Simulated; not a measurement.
# Au3In3Pt3, a composed functional: a self-consistent calculation at fixed positions

Program: an electronic-structure code (development build), plane waves with its own PAW datasets. The cell is a known structure type with other elements put in, at an estimated volume. It was generated, and needn't be a real material.

## Input

Lengths are in Å, energies in eV and positions fractional. Keys for the starting density, mixing and convergence are left out.

```yaml
crystal:
  lattice:
    - [3.598474, 6.232739, 0.0]
    - [-3.598474, 6.232739, 0.0]
    - [0.0, 0.0, 3.845085]
  atoms:
    - { symbol: Au, position: [0.0, 0.0, 0.5] }
    - { symbol: Au, position: [0.3333, 0.3334, 0.0] }
    - { symbol: Au, position: [0.6667, 0.6666, 0.0] }
    - { symbol: In, position: [0.245, 0.755, 0.0] }
    - { symbol: In, position: [0.755, 0.0, 0.0] }
    - { symbol: In, position: [0.0, 0.245, 0.0] }
    - { symbol: Pt, position: [0.585, 0.415, 0.5] }
    - { symbol: Pt, position: [0.415, 0.0, 0.5] }
    - { symbol: Pt, position: [0.0, 0.585, 0.5] }
kpoints:
  mp_grid: { grid: [2, 2, 3], shift: [0, 0, 0] }
magnetization:
  spin_polarized: false
scf:
  occupations: { method: gaussian, width: 0.0766 }
hamiltonian:
  pseudopotentials: { kind: paw }
  xc: { preset: r2scan0, exx: 0.319 }
basis:
  ecutwfc: 500
```

## Result

The hybrid ran on the mesh above. Its free energy and density were then corrected to a 3×3×5 mesh, by adding the change that an r2SCAN run showed between the two meshes.

- Free energy: -93910.6341 eV per cell, -10434.5149 eV per atom (its zero depends on the PAW datasets)
- Valence electrons: 150
- k-points at the start of the run: 6
- Spin: not polarised

Electrons near each atom are the smooth valence density's integral over a sphere (radii in Å: Au 1.40, In 1.40, Pt 1.40). The spheres may overlap, only waves up to 11 Å⁻¹ are summed, and the values aren't ionic charges.

| Atom | Electrons |
|---|---|
| Au 1 | 18.28 |
| Au 2 | 17.92 |
| Au 3 | 17.92 |
| In 4 | 11.52 |
| In 5 | 11.52 |
| In 6 | 11.52 |
| Pt 7 | 16.83 |
| Pt 8 | 16.83 |
| Pt 9 | 16.83 |

Long-wave Fourier components of the smooth valence density, as its integral over the cell times exp(-iG·r), in electrons:

| h k l | d, Å | Re | Im |
|---|---|---|---|
| 0 1 0 | 6.233 | 0.28 | 0.00 |
| 1 0 0 | 6.233 | 0.31 | 0.00 |
| 1 1 0 | 6.233 | 0.31 | 0.00 |
| 0 0 1 | 3.845 | 1.52 | 0.00 |
| 1 -1 0 | 3.599 | 16.7 | -7.20 |
| 1 2 0 | 3.599 | 16.7 | -7.20 |
| 2 1 0 | 3.599 | 16.7 | 7.19 |
| 0 1 1 | 3.272 | -8.09 | 0.00 |
| 0 1 -1 | 3.272 | -8.09 | 0.00 |
| 1 0 1 | 3.272 | -8.07 | 0.00 |
| 1 0 -1 | 3.272 | -8.07 | 0.00 |
| 1 1 1 | 3.272 | -8.07 | 0.00 |
| 1 1 -1 | 3.272 | -8.07 | 0.00 |
| 0 2 0 | 3.116 | 14.5 | 0.00 |

This state isn't known to be the ground state.
